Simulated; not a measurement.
# NiF6Ba, PBE: a self-consistent calculation at fixed positions

Program: an electronic-structure code (development build), plane waves with its own PAW datasets. The cell is a known structure type with other elements put in, then strained and with its atoms displaced. It was generated, and needn't be a real material.

## Input

Lengths are in Å, energies in eV and positions fractional. Keys for the starting density, mixing and convergence are left out.

```yaml
crystal:
  lattice:
    - [3.671664, 2.114338, 2.340914]
    - [-3.734476, 2.133126, 2.42008]
    - [-0.015134, -4.186701, 2.32706]
  atoms:
    - { symbol: Ni, position: [0.999597, 0.003512, 0.996603] }
    - { symbol: F, position: [0.23411, 0.330124, 0.932275] }
    - { symbol: F, position: [0.938342, 0.239693, 0.321366] }
    - { symbol: F, position: [0.323062, 0.935816, 0.236161] }
    - { symbol: F, position: [0.76711, 0.679377, 0.07196] }
    - { symbol: F, position: [0.066753, 0.764191, 0.683065] }
    - { symbol: F, position: [0.676052, 0.072373, 0.760822] }
    - { symbol: Ba, position: [0.50051, 0.492997, 0.49597] }
kpoints:
  mp_grid: { grid: [4, 4, 4], shift: [0.5, 0.0, 0.5] }
magnetization:
  spin_polarized: false
scf:
  occupations: { method: fermi_dirac }
  lower_state_search: "off"
hamiltonian:
  pseudopotentials: { kind: paw }
  xc: pbe
basis:
  ecutwfc: 420
```

## Result

- Free energy: -16642.0312 eV per cell, -2080.2539 eV per atom (its zero depends on the PAW datasets)
- Energy extrapolated to zero smearing: -16642.0259 eV per cell
- Valence electrons: 70
- k-points at the start of the run: 32
- Spin: not polarised

Electrons near each atom are the smooth valence density's integral over a sphere (radii in Å: Ni 1.38, F 0.96, Ba 1.40). The spheres may overlap, only waves up to 11 Å⁻¹ are summed, and the values aren't ionic charges.

| Atom | Electrons |
|---|---|
| Ni 1 | 18.29 |
| F 2 | 6.63 |
| F 3 | 6.64 |
| F 4 | 6.63 |
| F 5 | 6.62 |
| F 6 | 6.64 |
| F 7 | 6.63 |
| Ba 8 | 7.32 |

Long-wave Fourier components of the smooth valence density, as its integral over the cell times exp(-iG·r), in electrons:

| h k l | d, Å | Re | Im |
|---|---|---|---|
| 0 1 0 | 4.815 | 16.2 | -0.75 |
| 1 0 0 | 4.715 | 16.8 | -0.15 |
| 0 0 1 | 4.673 | 16.6 | 0.10 |
| 1 -1 0 | 3.702 | 16.0 | 0.14 |
| 0 1 -1 | 3.665 | 15.8 | -0.21 |
| 1 0 -1 | 3.650 | 16.4 | -0.49 |
| 1 1 0 | 3.112 | 11.5 | 0.10 |
| 0 1 1 | 3.110 | 11.7 | 0.45 |
| 1 0 1 | 3.064 | 12.0 | 0.18 |
| 1 -1 -1 | 2.917 | 18.6 | 0.74 |
| 1 1 -1 | 2.900 | 19.4 | -0.87 |
| 1 -1 1 | 2.887 | 18.6 | 0.27 |
| 0 2 0 | 2.408 | 5.17 | -0.10 |
| 1 1 1 | 2.362 | -18.1 | 0.85 |

This state isn't known to be the ground state.
